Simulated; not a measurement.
# Al2C2MgRh8, r2SCAN: a self-consistent calculation at fixed positions

Program: an electronic-structure code (development build), plane waves with its own PAW datasets. The cell is a stack of two films. It was generated, and needn't be a real material.

## Input

Lengths are in Å, energies in eV and positions fractional. Keys for the starting density, mixing and convergence are left out.

```yaml
crystal:
  lattice:
    - [3.062825, 0.074344, 0.049547]
    - [-1.467026, 2.639719, -0.064913]
    - [0.349349, -0.326801, 21.283498]
  atoms:
    - { symbol: Al, position: [0.088257, 0.777961, 0.294892] }
    - { symbol: Al, position: [0.366668, 0.391778, 0.039701] }
    - { symbol: C, position: [0.032475, 0.743455, 0.07452] }
    - { symbol: C, position: [0.400185, 0.464822, 0.262694] }
    - { symbol: Mg, position: [0.815085, 0.119211, 0.171296] }
    - { symbol: Rh, position: [0.656163, 0.684997, 0.397911] }
    - { symbol: Rh, position: [0.578996, 0.716383, 0.559835] }
    - { symbol: Rh, position: [0.607443, 0.776241, 0.712314] }
    - { symbol: Rh, position: [0.629198, 0.67155, 0.869167] }
    - { symbol: Rh, position: [0.054196, 0.438058, 0.483438] }
    - { symbol: Rh, position: [0.01022, 0.460138, 0.634305] }
    - { symbol: Rh, position: [0.000757, 0.368056, 0.788738] }
    - { symbol: Rh, position: [0.006928, 0.325677, 0.952425] }
kpoints:
  mp_grid: { grid: [7, 7, 1], shift: [0.0, 0.5, 0.5] }
magnetization:
  spin_polarized: false
scf:
  occupations: { method: fermi_dirac, width: 0.0252 }
  lower_state_search: "off"
hamiltonian:
  pseudopotentials: { kind: paw }
  xc: r2scan
basis:
  ecutwfc: 500
```

## Result

- Free energy: -54822.8420 eV per cell, -4217.1417 eV per atom (its zero depends on the PAW datasets)
- Energy extrapolated to zero smearing: -54822.8259 eV per cell
- Valence electrons: 160
- k-points at the start of the run: 25
- Spin: not polarised

Electrons near each atom are the smooth valence density's integral over a sphere (radii in Å: Al 1.40, C 1.06, Mg 1.40, Rh 1.40). The spheres may overlap, only waves up to 11 Å⁻¹ are summed, and the values aren't ionic charges.

| Atom | Electrons |
|---|---|
| Al 1 | 3.25 |
| Al 2 | 3.50 |
| C 3 | 3.87 |
| C 4 | 3.95 |
| Mg 5 | 8.85 |
| Rh 6 | 16.29 |
| Rh 7 | 17.07 |
| Rh 8 | 16.89 |
| Rh 9 | 16.59 |
| Rh 10 | 16.74 |
| Rh 11 | 16.98 |
| Rh 12 | 16.81 |
| Rh 13 | 16.53 |

Long-wave Fourier components of the smooth valence density, as its integral over the cell times exp(-iG·r), in electrons:

| h k l | d, Å | Re | Im |
|---|---|---|---|
| 0 0 1 | 21.267 | -19.5 | 38.9 |
| 0 0 2 | 10.634 | 7.26 | 6.98 |
| 0 0 3 | 7.089 | -10.2 | 2.78 |
| 0 0 4 | 5.317 | -3.82 | 14.2 |
| 0 0 5 | 4.253 | 6.38 | 6.67 |
| 0 0 6 | 3.545 | -3.88 | 0.35 |
| 0 0 7 | 3.038 | -0.84 | 6.19 |
| 1 0 0 | 2.713 | 13.3 | 25.6 |
| 1 0 1 | 2.696 | 4.78 | 2.87 |
| 1 0 -1 | 2.687 | 12.4 | -6.40 |
| 0 1 0 | 2.674 | -35.5 | 11.7 |
| 0 1 -1 | 2.663 | 19.0 | -1.42 |
| 0 0 8 | 2.658 | 0.17 | -3.17 |
| 0 1 1 | 2.642 | 6.69 | -33.2 |

This state isn't known to be the ground state.
